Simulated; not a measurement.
# KGd2CoO5, PBE: a self-consistent calculation at fixed positions

Program: an electronic-structure code (development build), plane waves with its own PAW datasets. The cell is a known structure type with other elements put in, at an estimated volume. It was generated, and needn't be a real material.

## Input

Lengths are in Å, energies in eV and positions fractional. Keys for the starting density, mixing and convergence are left out.

```yaml
crystal:
  lattice:
    - [0.0, 5.94746618, 0.0]
    - [3.82627075, 0.0, 0.0]
    - [1.91313588, 2.9737336, -5.89671972]
  atoms:
    - { symbol: K, position: [0.0, 0.0, 0.0], spin: 0.0 }
    - { symbol: Gd, position: [0.7033, 0.2033, 0.5934], spin: -7.0 }
    - { symbol: Gd, position: [0.2967, 0.7967, 0.4066], spin: -7.0 }
    - { symbol: Co, position: [0.5, 0.5, 0.0], spin: 3.0 }
    - { symbol: O, position: [0.5, 0.0, 0.0], spin: 0.0 }
    - { symbol: O, position: [0.109, 0.351, 0.298], spin: 0.0 }
    - { symbol: O, position: [0.593, 0.351, 0.298], spin: 0.0 }
    - { symbol: O, position: [0.891, 0.649, 0.702], spin: 0.0 }
    - { symbol: O, position: [0.407, 0.649, 0.702], spin: 0.0 }
kpoints:
  mp_grid: { grid: [4, 5, 3], shift: [0.5, 0.0, 0.0] }
magnetization:
  spin_polarized: true
scf:
  occupations: { method: gaussian, width: 0.0844 }
  lower_state_search: "off"
hamiltonian:
  pseudopotentials: { kind: paw }
  xc: pbe
basis:
  ecutwfc: 420
```

## Result

- Free energy: -28174.3086 eV per cell, -3130.4787 eV per atom (its zero depends on the PAW datasets)
- Energy extrapolated to zero smearing: -28174.3008 eV per cell
- Valence electrons: 92
- k-points at the start of the run: 30
- Spin: collinear
- Total spin moment of the cell: about -10.8 μB

Electrons near each atom are the smooth valence density's integral over a sphere (radii in Å: K 1.40, Gd 1.40, Co 1.39, O 0.95). The spheres may overlap, only waves up to 11 Å⁻¹ are summed, and the values aren't ionic charges. The spin moments are the program's own, from other spheres that don't overlap.

| Atom | Electrons | Spin moment, μB |
|---|---|---|
| K 1 | 7.84 | 0.00 |
| Gd 2 | 15.76 | -6.79 |
| Gd 3 | 15.76 | -6.79 |
| Co 4 | 16.59 | 2.29 |
| O 5 | 5.69 | 0.22 |
| O 6 | 5.60 | 0.11 |
| O 7 | 5.60 | 0.11 |
| O 8 | 5.60 | 0.11 |
| O 9 | 5.60 | 0.11 |

Long-wave Fourier components of the smooth valence density, as its integral over the cell times exp(-iG·r), in electrons:

| h k l | d, Å | Re | Im |
|---|---|---|---|
| 0 0 1 | 5.897 | -3.40 | 0.00 |
| 1 0 0 | 5.310 | -22.5 | 0.00 |
| 1 0 1 | 5.310 | -22.4 | 0.00 |
| 0 1 0 | 3.639 | -7.66 | 0.00 |
| 0 1 1 | 3.639 | -7.66 | 0.00 |
| 1 0 2 | 3.280 | 6.11 | 0.00 |
| 1 0 -1 | 3.280 | 6.11 | 0.00 |
| 1 1 1 | 3.218 | -7.73 | 0.00 |
| 1 -1 0 | 3.218 | -7.73 | 0.00 |
| 2 0 1 | 2.974 | 24.5 | 0.00 |
| 0 0 2 | 2.948 | 14.8 | 0.00 |
| 1 1 0 | 2.825 | 28.7 | 0.00 |
| 1 1 2 | 2.825 | 28.7 | 0.00 |
| 1 -1 1 | 2.825 | 28.7 | 0.00 |

This state isn't known to be the ground state.
